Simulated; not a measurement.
# H2O4In2, PBE: a self-consistent calculation at fixed positions

Program: an electronic-structure code (development build), plane waves with its own PAW datasets. The cell is strained, with displaced atoms. It was generated, and needn't be a real material.

## Input

Lengths are in Å, energies in eV and positions fractional. Keys for the starting density, mixing and convergence are left out.

```yaml
crystal:
  lattice:
    - [5.364775, -0.017404, -0.005289]
    - [-0.015088, 4.63683, 0.005949]
    - [-0.003288, 0.004266, 3.305314]
  atoms:
    - { symbol: H, position: [0.527397, 0.205007, 0.983511] }
    - { symbol: H, position: [0.002776, 0.79013, 0.49386] }
    - { symbol: O, position: [0.635601, 0.010886, 0.993274] }
    - { symbol: O, position: [0.13775, 0.990403, 0.51158] }
    - { symbol: O, position: [0.365319, 0.48592, 0.978041] }
    - { symbol: O, position: [0.862556, 0.545816, 0.502885] }
    - { symbol: In, position: [0.011778, 0.291115, 0.004228] }
    - { symbol: In, position: [0.499586, 0.702845, 0.494074] }
kpoints:
  mp_grid: { grid: [4, 4, 5], shift: [0.0, 0.0, 0.0] }
magnetization:
  spin_polarized: false
scf:
  occupations: { method: fermi_dirac }
  lower_state_search: "off"
hamiltonian:
  pseudopotentials: { kind: paw }
  xc: pbe
basis:
  ecutwfc: 420
```

## Result

- Free energy: -13497.7922 eV per cell, -1687.2240 eV per atom (its zero depends on the PAW datasets)
- Energy extrapolated to zero smearing: -13497.7921 eV per cell
- Valence electrons: 52
- k-points at the start of the run: 42
- Spin: not polarised

Electrons near each atom are the smooth valence density's integral over a sphere (radii in Å: H 0.66, O 0.95, In 1.40). The spheres may overlap, only waves up to 11 Å⁻¹ are summed, and the values aren't ionic charges.

| Atom | Electrons |
|---|---|
| H 1 | 0.86 |
| H 2 | 0.77 |
| O 3 | 5.75 |
| O 4 | 5.71 |
| O 5 | 5.76 |
| O 6 | 5.73 |
| In 7 | 11.51 |
| In 8 | 11.68 |

Long-wave Fourier components of the smooth valence density, as the integral over the cell of the density times exp(-iG·r), in electrons:

| h k l | d, Å | Re | Im |
|---|---|---|---|
| 1 0 0 | 5.365 | -0.15 | -0.68 |
| 0 1 0 | 4.637 | -4.74 | 0.92 |
| 1 -1 0 | 3.519 | 1.80 | 13.7 |
| 1 1 0 | 3.497 | -0.92 | -13.2 |
| 0 0 1 | 3.305 | -0.02 | 0.82 |
| 1 0 -1 | 2.817 | 1.48 | -0.19 |
| 1 0 1 | 2.812 | 2.42 | -0.69 |
| 0 1 1 | 2.695 | 0.28 | -16.2 |
| 0 1 -1 | 2.688 | -0.01 | -16.0 |
| 2 0 0 | 2.682 | 12.1 | -1.07 |
| 1 -1 -1 | 2.413 | -4.05 | 11.6 |
| 1 -1 1 | 2.405 | -3.62 | 12.2 |
| 1 1 1 | 2.403 | -4.14 | 11.2 |
| 1 1 -1 | 2.401 | -2.69 | 10.5 |

This state isn't known to be the ground state.
